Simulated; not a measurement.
# N2Cr2Cu2, PBE: a self-consistent calculation at fixed positions

Program: an electronic-structure code (development build), plane waves with its own PAW datasets. The cell is a known structure type with other elements put in, at an estimated volume. It was generated, and needn't be a real material.

## Input

Lengths are in Å, energies in eV and positions fractional. Keys for the starting density, mixing and convergence are left out.

```yaml
crystal:
  lattice:
    - [2.96206484, 0.0, 0.0]
    - [0.0, 2.96206484, 0.0]
    - [0.0, 0.0, 7.20863445]
  atoms:
    - { symbol: "N", position: [0.0, 0.5, 0.35] }
    - { symbol: "N", position: [0.5, 0.0, 0.65] }
    - { symbol: Cr, position: [0.0, 0.5, 0.669], spin: 3, spin_axis: [0.44721, 0.0, 0.89443] }
    - { symbol: Cr, position: [0.5, 0.0, 0.331], spin: 3, spin_axis: [0.44721, 0.0, -0.89443] }
    - { symbol: Cu, position: [0.0, 0.5, 0.088], spin: 1, spin_axis: [0.44721, 0.0, 0.89443] }
    - { symbol: Cu, position: [0.5, 0.0, 0.912], spin: 1, spin_axis: [0.44721, 0.0, -0.89443] }
kpoints:
  mp_grid: { grid: [6, 6, 3], shift: [0.5, 0.5, 0.5] }
magnetization:
  noncollinear: true
  spin_orbit: false
scf:
  occupations: { method: fermi_dirac }
hamiltonian:
  pseudopotentials: { kind: paw }
  xc: pbe
basis:
  ecutwfc: 420
```

## Result

- Free energy: -20774.0960 eV per cell, -3462.3493 eV per atom (its zero depends on the PAW datasets)
- Energy extrapolated to zero smearing: -20774.0342 eV per cell
- Valence electrons: 76
- k-points at the start of the run: 12
- Spin: spinor wavefunctions
- Total spin moment of the cell: about (5.0, 0.0, 0.0) μB

Electrons near each atom are the smooth valence density's integral over a sphere (radii in Å: N 1.02, Cr 1.40, Cu 1.40). The spheres may overlap, only waves up to 11 Å⁻¹ are summed, and the values aren't ionic charges. The spin moments are the program's own, under a smooth weight round each atom that overlaps its neighbours', so an atom can show some of a neighbour's spin and they needn't add up to the total.

| Atom | Electrons | Spin moment (x, y, z), μB |
|---|---|---|
| N 1 | 4.96 | 0.21, 0.00, 0.00 |
| N 2 | 4.96 | 0.21, 0.00, 0.00 |
| Cr 3 | 13.63 | 2.33, 0.00, 0.01 |
| Cr 4 | 13.63 | 2.33, 0.00, -0.01 |
| Cu 5 | 19.14 | -0.02, 0.00, 0.00 |
| Cu 6 | 19.14 | -0.02, 0.00, 0.00 |

Long-wave Fourier components of the smooth valence density, as its integral over the cell times exp(-iG·r), in electrons:

| h k l | d, Å | Re | Im |
|---|---|---|---|
| 0 0 1 | 7.209 | 12.7 | 0.00 |
| 0 0 2 | 3.604 | 0.83 | 0.00 |
| 0 1 1 | 2.740 | 0.00 | 4.30 |
| 0 1 -1 | 2.740 | 0.00 | -4.30 |
| 1 0 1 | 2.740 | 0.00 | -4.30 |
| 1 0 -1 | 2.740 | 0.00 | 4.30 |
| 0 0 3 | 2.403 | 18.7 | 0.00 |
| 0 1 2 | 2.288 | 0.00 | 30.4 |
| 0 1 -2 | 2.288 | 0.00 | -30.4 |
| 1 0 2 | 2.288 | 0.00 | -30.4 |
| 1 0 -2 | 2.288 | 0.00 | 30.4 |
| 1 1 0 | 2.095 | -41.7 | 0.00 |
| 1 -1 0 | 2.095 | -41.7 | 0.00 |
| 1 1 1 | 2.011 | -10.5 | 0.00 |

This state isn't known to be the ground state.
